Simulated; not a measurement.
# Fe2F6Cs2, r2SCAN: a self-consistent calculation at fixed positions

Program: an electronic-structure code (development build), plane waves with its own PAW datasets. The cell is a known structure type with other elements put in, at an estimated volume. It was generated, and needn't be a real material.

## Input

Lengths are in Å, energies in eV and positions fractional. Keys for the starting density, mixing and convergence are left out.

```yaml
crystal:
  lattice:
    - [0.0, 4.13924917, 4.13924917]
    - [4.13924917, 0.0, 4.13924917]
    - [4.13924917, 4.13924917, 0.0]
  symmetry: { detect: false, time_reversal: true }
  atoms:
    - { symbol: Fe, position: [0.0, 0.0, 0.0], spin: 4.0 }
    - { symbol: Fe, position: [0.5, 0.5, 0.5], spin: -4.0 }
    - { symbol: F, position: [0.75, 0.25, 0.25] }
    - { symbol: F, position: [0.25, 0.75, 0.75] }
    - { symbol: F, position: [0.25, 0.75, 0.25] }
    - { symbol: F, position: [0.75, 0.25, 0.75] }
    - { symbol: F, position: [0.25, 0.25, 0.75] }
    - { symbol: F, position: [0.75, 0.75, 0.25] }
    - { symbol: Cs, position: [0.25, 0.25, 0.25] }
    - { symbol: Cs, position: [0.75, 0.75, 0.75] }
kpoints:
  mp_grid: { grid: [4, 4, 4], shift: [0.0, 0.0, 0.0] }
magnetization:
  spin_polarized: true
scf:
  occupations: { method: gaussian, width: 0.0264 }
hamiltonian:
  pseudopotentials: { kind: paw }
  xc: r2scan
basis:
  ecutwfc: 500
```

## Result

- Free energy: -25210.7578 eV per cell, -2521.0758 eV per atom (its zero depends on the PAW datasets)
- Energy extrapolated to zero smearing: -25210.7578 eV per cell
- Valence electrons: 92
- k-points at the start of the run: 36
- Spin: collinear
- Total spin moment of the cell: about 0.0 μB

Electrons near each atom are the smooth valence density's integral over a sphere (radii in Å: Fe 1.40, F 0.96, Cs 1.40). The spheres may overlap, only waves up to 11 Å⁻¹ are summed, and the values aren't ionic charges. The spin moments are the program's own, from other spheres that don't overlap.

| Atom | Electrons | Spin moment, μB |
|---|---|---|
| Fe 1 | 15.38 | 3.43 |
| Fe 2 | 15.38 | -3.43 |
| F 3 | 6.77 | 0.00 |
| F 4 | 6.77 | 0.00 |
| F 5 | 6.77 | -0.01 |
| F 6 | 6.77 | -0.01 |
| F 7 | 6.77 | 0.01 |
| F 8 | 6.77 | 0.01 |
| Cs 9 | 6.77 | 0.00 |
| Cs 10 | 6.77 | 0.00 |

Long-wave Fourier components of the smooth valence density, as its integral over the cell times exp(-iG·r), in electrons:

| h k l | d, Å | Re | Im |
|---|---|---|---|
| 1 0 0 | 4.780 | 0.03 | 0.00 |
| 1 1 1 | 4.780 | -0.03 | 0.00 |
| 0 1 1 | 4.139 | 28.5 | 0.00 |
| 1 0 1 | 4.139 | 28.5 | 0.00 |
| 1 1 0 | 4.139 | 28.5 | 0.00 |
| 0 1 -1 | 2.927 | 17.1 | 0.00 |
| 1 0 -1 | 2.927 | 17.2 | 0.00 |
| 1 1 2 | 2.927 | 17.2 | 0.00 |
| 1 2 1 | 2.927 | 17.0 | 0.00 |
| 1 -1 0 | 2.927 | 17.0 | 0.00 |
| 2 1 1 | 2.927 | 17.1 | 0.00 |
| 1 0 2 | 2.496 | -0.14 | 0.00 |
| 1 1 -1 | 2.496 | 0.15 | 0.00 |
| 1 2 0 | 2.496 | 0.06 | 0.00 |

This state isn't known to be the ground state.
